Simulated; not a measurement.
# Ni2B2Ag, r2SCAN: a self-consistent calculation at fixed positions

Program: an electronic-structure code (development build), plane waves with its own PAW datasets. The cell is a known structure type with other elements put in, then strained and with its atoms displaced. It was generated, and needn't be a real material.

## Input

Lengths are in Å, energies in eV and positions fractional. Keys for the starting density, mixing and convergence are left out.

```yaml
crystal:
  lattice:
    - [-0.030885, 3.197237, -0.041156]
    - [2.969648, -0.030885, -0.100403]
    - [1.683206, 1.670824, -6.158074]
  atoms:
    - { symbol: Ni, position: [0.3582, 0.382113, 0.239208] }
    - { symbol: Ni, position: [0.642202, 0.618723, 0.736716] }
    - { symbol: B, position: [0.792684, 0.248689, 0.474752] }
    - { symbol: B, position: [0.217971, 0.750337, 0.488908] }
    - { symbol: Ag, position: [0.06841, 0.06404, 0.983745] }
kpoints:
  mp_grid: { grid: [6, 6, 3], shift: [0.0, 0.0, 0.5] }
magnetization:
  spin_polarized: false
scf:
  occupations: { method: cold, width: 0.0391 }
  lower_state_search: "off"
hamiltonian:
  pseudopotentials: { kind: paw }
  xc: r2scan
basis:
  ecutwfc: 500
```

## Result

- Free energy: -19605.8120 eV per cell, -3921.1624 eV per atom (its zero depends on the PAW datasets)
- Energy extrapolated to zero smearing: -19605.8116 eV per cell
- Valence electrons: 61
- k-points at the start of the run: 56
- Spin: not polarised

Electrons near each atom are the smooth valence density's integral over a sphere (radii in Å: Ni 1.38, B 1.15, Ag 1.40). The spheres may overlap, only waves up to 11 Å⁻¹ are summed, and the values aren't ionic charges.

| Atom | Electrons |
|---|---|
| Ni 1 | 17.99 |
| Ni 2 | 17.95 |
| B 3 | 2.75 |
| B 4 | 2.73 |
| Ag 5 | 18.25 |

Long-wave Fourier components of the smooth valence density, as its integral over the cell times exp(-iG·r), in electrons:

| h k l | d, Å | Re | Im |
|---|---|---|---|
| 0 0 1 | 6.075 | 11.8 | 1.16 |
| 1 0 1 | 3.112 | -9.65 | -5.84 |
| 1 0 0 | 3.069 | -4.89 | -5.38 |
| 0 0 2 | 3.037 | -12.1 | -0.94 |
| 0 1 1 | 2.926 | -6.27 | -5.02 |
| 0 1 0 | 2.834 | -8.27 | -4.71 |
| 1 0 2 | 2.544 | 26.8 | -0.04 |
| 1 0 -1 | 2.475 | 27.9 | -6.84 |
| 0 1 2 | 2.475 | 28.8 | 0.62 |
| 0 1 -1 | 2.317 | 24.8 | -6.10 |
| 1 -1 0 | 2.197 | 30.5 | -0.18 |
| 1 1 1 | 2.150 | 27.8 | -4.61 |
| 1 -1 -1 | 2.087 | 6.25 | -1.05 |
| 1 1 2 | 2.073 | 9.07 | -4.79 |

This state isn't known to be the ground state.
